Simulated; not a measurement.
# F4Sr2K2Na4, r2SCAN: a self-consistent calculation at fixed positions

Program: an electronic-structure code (development build), plane waves with its own PAW datasets. The cell is a known structure type with other elements put in, at an estimated volume. It was generated, and needn't be a real material.

## Input

Lengths are in Å, energies in eV and positions fractional. Keys for the starting density, mixing and convergence are left out.

```yaml
crystal:
  lattice:
    - [10.882176, 0.0, 0.0]
    - [0.0, 5.806091, 0.0]
    - [0.0, 0.0, 4.244218]
  atoms:
    - { symbol: F, position: [0.1442, 0.753, 0.0] }
    - { symbol: F, position: [0.8558, 0.247, 0.0] }
    - { symbol: F, position: [0.6442, 0.747, 0.5] }
    - { symbol: F, position: [0.3558, 0.253, 0.5] }
    - { symbol: Sr, position: [0.0, 0.0, 0.0] }
    - { symbol: Sr, position: [0.5, 0.5, 0.5] }
    - { symbol: K, position: [0.0, 0.5, 0.5] }
    - { symbol: K, position: [0.5, 0.0, 0.0] }
    - { symbol: Na, position: [0.2648, 0.3996, 0.0] }
    - { symbol: Na, position: [0.7352, 0.6004, 0.0] }
    - { symbol: Na, position: [0.7648, 0.1004, 0.5] }
    - { symbol: Na, position: [0.2352, 0.8996, 0.5] }
kpoints:
  mp_grid: { grid: [2, 3, 4], shift: [0.5, 0.0, 0.0] }
magnetization:
  spin_polarized: false
scf:
  occupations: { method: fermi_dirac }
  lower_state_search: "off"
hamiltonian:
  pseudopotentials: { kind: paw }
  xc: r2scan
basis:
  ecutwfc: 500
```

## Result

- Free energy: -19395.2148 eV per cell, -1616.2679 eV per atom (its zero depends on the PAW datasets)
- Energy extrapolated to zero smearing: -19395.1122 eV per cell
- Valence electrons: 102
- k-points at the start of the run: 6
- Spin: not polarised

Electrons near each atom are the smooth valence density's integral over a sphere (radii in Å: F 0.96, Sr 1.40, K 1.40, Na 1.40). The spheres may overlap, only waves up to 11 Å⁻¹ are summed, and the values aren't ionic charges.

| Atom | Electrons |
|---|---|
| F 1 | 6.76 |
| F 2 | 6.76 |
| F 3 | 6.76 |
| F 4 | 6.76 |
| Sr 5 | 8.31 |
| Sr 6 | 8.31 |
| K 7 | 7.87 |
| K 8 | 7.87 |
| Na 9 | 8.29 |
| Na 10 | 8.29 |
| Na 11 | 8.29 |
| Na 12 | 8.29 |

Long-wave Fourier components of the smooth valence density, as its integral over the cell times exp(-iG·r), in electrons:

| h k l | d, Å | Re | Im |
|---|---|---|---|
| 2 0 0 | 5.441 | -8.20 | 0.00 |
| 1 1 0 | 5.123 | 3.37 | 0.00 |
| 1 -1 0 | 5.123 | 3.37 | 0.00 |
| 2 1 0 | 3.970 | 26.8 | 0.00 |
| 2 -1 0 | 3.970 | -26.8 | 0.00 |
| 1 0 1 | 3.954 | 12.3 | 0.00 |
| 1 0 -1 | 3.954 | 12.3 | 0.00 |
| 0 1 1 | 3.426 | -0.36 | 0.00 |
| 0 1 -1 | 3.426 | -0.36 | 0.00 |
| 1 1 1 | 3.268 | 2.25 | 0.00 |
| 1 1 -1 | 3.268 | 2.25 | 0.00 |
| 1 -1 1 | 3.268 | -2.25 | 0.00 |
| 1 -1 -1 | 3.268 | -2.25 | 0.00 |
| 3 1 0 | 3.076 | -7.04 | 0.00 |

This state isn't known to be the ground state.
